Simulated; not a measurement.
# Tl3Si2As2, PBE: a self-consistent calculation at fixed positions

Program: an electronic-structure code (development build), plane waves with its own PAW datasets. The cell is a known structure type with other elements put in, then strained and with its atoms displaced. It was generated, and needn't be a real material.

## Input

Lengths are in Å, energies in eV and positions fractional. Keys for the starting density, mixing and convergence are left out.

```yaml
crystal:
  lattice:
    - [-0.019231, 0.052683, 4.85754]
    - [4.056532, 0.022774, -0.015911]
    - [2.090889, 9.354387, -2.335269]
  atoms:
    - { symbol: Tl, position: [0.972327, 0.48303, 2.3e-05] }
    - { symbol: Si, position: [0.36189, 0.632338, 0.744473] }
    - { symbol: Si, position: [0.623613, 0.29663, 0.272309] }
    - { symbol: As, position: [0.434428, 0.009154, 0.871511] }
    - { symbol: As, position: [0.572175, 0.919156, 0.126027] }
    - { symbol: Tl, position: [0.16509, 0.822611, 0.368747] }
    - { symbol: Tl, position: [0.818994, 0.195162, 0.632887] }
kpoints:
  mp_grid: { grid: [4, 5, 2], shift: [0.0, 0.5, 0.5] }
magnetization:
  spin_polarized: false
scf:
  occupations: { method: fermi_dirac }
  lower_state_search: "off"
hamiltonian:
  pseudopotentials: { kind: paw }
  xc: pbe
basis:
  ecutwfc: 420
```

## Result

- Free energy: -45313.6948 eV per cell, -6473.3850 eV per atom (its zero depends on the PAW datasets)
- Energy extrapolated to zero smearing: -45313.6484 eV per cell
- Valence electrons: 77
- k-points at the start of the run: 20
- Spin: not polarised

Electrons near each atom are the smooth valence density's integral over a sphere (radii in Å: Tl 1.40, Si 1.40, As 1.40). The spheres may overlap, only waves up to 11 Å⁻¹ are summed, and the values aren't ionic charges.

| Atom | Electrons |
|---|---|
| Tl 1 | 11.22 |
| Si 2 | 3.28 |
| Si 3 | 3.12 |
| As 4 | 14.31 |
| As 5 | 14.19 |
| Tl 6 | 11.19 |
| Tl 7 | 11.18 |

Long-wave Fourier components of the smooth valence density, as its integral over the cell times exp(-iG·r), in electrons:

| h k l | d, Å | Re | Im |
|---|---|---|---|
| 0 0 1 | 9.367 | 15.1 | 0.28 |
| 1 0 0 | 4.726 | -7.17 | 2.44 |
| 0 0 2 | 4.684 | 2.67 | 0.49 |
| 1 0 -1 | 4.676 | -10.2 | 2.42 |
| 0 1 1 | 3.974 | 15.2 | 2.77 |
| 0 1 0 | 3.955 | 18.1 | 3.30 |
| 1 0 1 | 3.875 | -13.0 | 0.80 |
| 1 0 -2 | 3.794 | -13.6 | 1.29 |
| 0 1 2 | 3.420 | -15.5 | 1.65 |
| 0 1 -1 | 3.384 | -9.91 | 2.82 |
| 1 -1 -1 | 3.126 | -10.5 | 5.99 |
| 0 0 3 | 3.122 | 4.03 | -0.65 |
| 1 1 0 | 3.101 | -10.4 | -5.58 |
| 1 0 2 | 2.998 | 28.5 | 1.53 |

This state isn't known to be the ground state.
